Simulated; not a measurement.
# Ga2Zr4, RPBE: a self-consistent calculation at fixed positions

Program: an electronic-structure code (development build), plane waves with its own PAW datasets. The cell matches entry 1524521 of the Crystallography Open Database, at 1.018 times its volume per atom.

## Input

Lengths are in Å, energies in eV and positions fractional. Keys for the starting density, mixing and convergence are left out.

```yaml
crystal:
  lattice:
    - [-3.37421545, 3.37421545, 2.73488512]
    - [3.37421545, -3.37421545, 2.73488512]
    - [3.37421545, 3.37421545, -2.73488512]
  atoms:
    - { symbol: Ga, position: [0.25, 0.25, 0.0] }
    - { symbol: Ga, position: [0.75, 0.75, 0.0] }
    - { symbol: Zr, position: [0.6543, 0.1543, 0.8086] }
    - { symbol: Zr, position: [0.1543, 0.3457, 0.5] }
    - { symbol: Zr, position: [0.3457, 0.8457, 0.1914] }
    - { symbol: Zr, position: [0.8457, 0.6543, 0.5] }
kpoints:
  mp_grid: { grid: [4, 4, 4], shift: [0.0, 0.0, 0.0] }
magnetization:
  spin_polarized: false
scf:
  occupations: { method: cold, width: 0.2789 }
  lower_state_search: "off"
hamiltonian:
  pseudopotentials: { kind: paw }
  xc: rpbe
basis:
  ecutwfc: 420
```

## Result

- Free energy: -24342.5371 eV per cell, -4057.0895 eV per atom (its zero depends on the PAW datasets)
- Energy extrapolated to zero smearing: -24342.5705 eV per cell
- Valence electrons: 74
- k-points at the start of the run: 13
- Spin: not polarised

Electrons near each atom are the smooth valence density's integral over a sphere (radii in Å: Ga 1.40, Zr 1.40). The spheres may overlap, only waves up to 11 Å⁻¹ are summed, and the values aren't ionic charges.

| Atom | Electrons |
|---|---|
| Ga 1 | 12.36 |
| Ga 2 | 12.36 |
| Zr 3 | 9.93 |
| Zr 4 | 9.93 |
| Zr 5 | 9.93 |
| Zr 6 | 9.93 |

Long-wave Fourier components of the smooth valence density, as its integral over the cell times exp(-iG·r), in electrons:

| h k l | d, Å | Re | Im |
|---|---|---|---|
| 0 0 1 | 4.772 | 10.8 | 0.00 |
| 1 -1 0 | 4.772 | 10.8 | 0.00 |
| 1 -1 1 | 3.374 | 9.71 | 0.00 |
| 1 -1 -1 | 3.374 | 9.71 | 0.00 |
| 1 1 -1 | 2.735 | 3.46 | 0.00 |
| 0 1 1 | 2.642 | 15.3 | 0.00 |
| 0 1 -2 | 2.642 | -15.3 | 0.00 |
| 1 0 1 | 2.642 | -15.3 | 0.00 |
| 1 0 -2 | 2.642 | 15.3 | 0.00 |
| 1 -2 0 | 2.642 | -15.3 | 0.00 |
| 1 -2 1 | 2.642 | 15.3 | 0.00 |
| 2 -1 0 | 2.642 | 15.3 | 0.00 |
| 2 -1 -1 | 2.642 | -15.3 | 0.00 |
| 0 0 2 | 2.386 | 17.9 | 0.00 |

This state isn't known to be the ground state.
